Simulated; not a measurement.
# Pb2Ag2Br2O2, a composed functional: a self-consistent calculation at fixed positions

Program: an electronic-structure code (development build), plane waves with its own PAW datasets. The cell is strained, with displaced atoms. It was generated, and needn't be a real material.

## Input

Lengths are in Å, energies in eV and positions fractional. Keys for the starting density, mixing and convergence are left out.

```yaml
crystal:
  lattice:
    - [3.996603, -0.00536, 0.024196]
    - [-0.00536, 3.941502, -0.006356]
    - [0.067281, -0.017674, 11.103035]
  atoms:
    - { symbol: Pb, position: [0.294121, 0.306951, 0.895165] }
    - { symbol: Pb, position: [0.802293, 0.768013, 0.130013] }
    - { symbol: Ag, position: [0.308121, 0.190042, 0.340497] }
    - { symbol: Ag, position: [0.705917, 0.809785, 0.688068] }
    - { symbol: Br, position: [0.181947, 0.265114, 0.617313] }
    - { symbol: Br, position: [0.724586, 0.733674, 0.423728] }
    - { symbol: O, position: [0.767847, 0.260544, 0.983408] }
    - { symbol: O, position: [0.230471, 0.748722, 0.001539] }
kpoints:
  mp_grid: { grid: [5, 5, 2], shift: [0.0, 0.0, 0.5] }
magnetization:
  spin_polarized: false
scf:
  occupations: { method: methfessel_paxton, width: 0.226 }
  lower_state_search: "off"
hamiltonian:
  pseudopotentials: { kind: paw }
  xc: { exchange: { pbe: 0.21, slater: 0.79 }, correlation: pbesol }
basis:
  ecutwfc: 420
```

## Result

- Free energy: -44596.8760 eV per cell, -5574.6095 eV per atom (its zero depends on the PAW datasets)
- Energy extrapolated to zero smearing: -44596.8831 eV per cell
- Valence electrons: 92
- k-points at the start of the run: 25
- Spin: not polarised

Electrons near each atom are the smooth valence density's integral over a sphere (radii in Å: Pb 1.40, Ag 1.40, Br 1.40, O 0.95). The spheres may overlap, only waves up to 11 Å⁻¹ are summed, and the values aren't ionic charges.

| Atom | Electrons |
|---|---|
| Pb 1 | 12.11 |
| Pb 2 | 11.88 |
| Ag 3 | 17.83 |
| Ag 4 | 17.83 |
| Br 5 | 6.01 |
| Br 6 | 6.00 |
| O 7 | 5.53 |
| O 8 | 5.57 |

Long-wave Fourier components of the smooth valence density, as its integral over the cell times exp(-iG·r), in electrons:

| h k l | d, Å | Re | Im |
|---|---|---|---|
| 0 0 1 | 11.102 | 3.74 | 1.96 |
| 0 0 2 | 5.551 | -2.00 | 3.22 |
| 1 0 0 | 3.996 | -6.68 | 0.62 |
| 0 1 0 | 3.942 | 7.47 | 0.54 |
| 1 0 1 | 3.775 | -4.01 | -1.32 |
| 1 0 -1 | 3.746 | 13.6 | 1.64 |
| 0 1 -1 | 3.718 | 0.46 | 3.40 |
| 0 1 1 | 3.711 | -13.2 | -1.30 |
| 0 0 3 | 3.701 | 28.5 | -4.33 |
| 1 0 2 | 3.262 | 33.7 | -13.0 |
| 1 0 -2 | 3.225 | -23.8 | 3.22 |
| 0 1 -2 | 3.219 | -37.1 | -1.72 |
| 0 1 2 | 3.209 | 23.4 | -6.92 |
| 1 -1 0 | 2.810 | 28.2 | -0.68 |

This state isn't known to be the ground state.
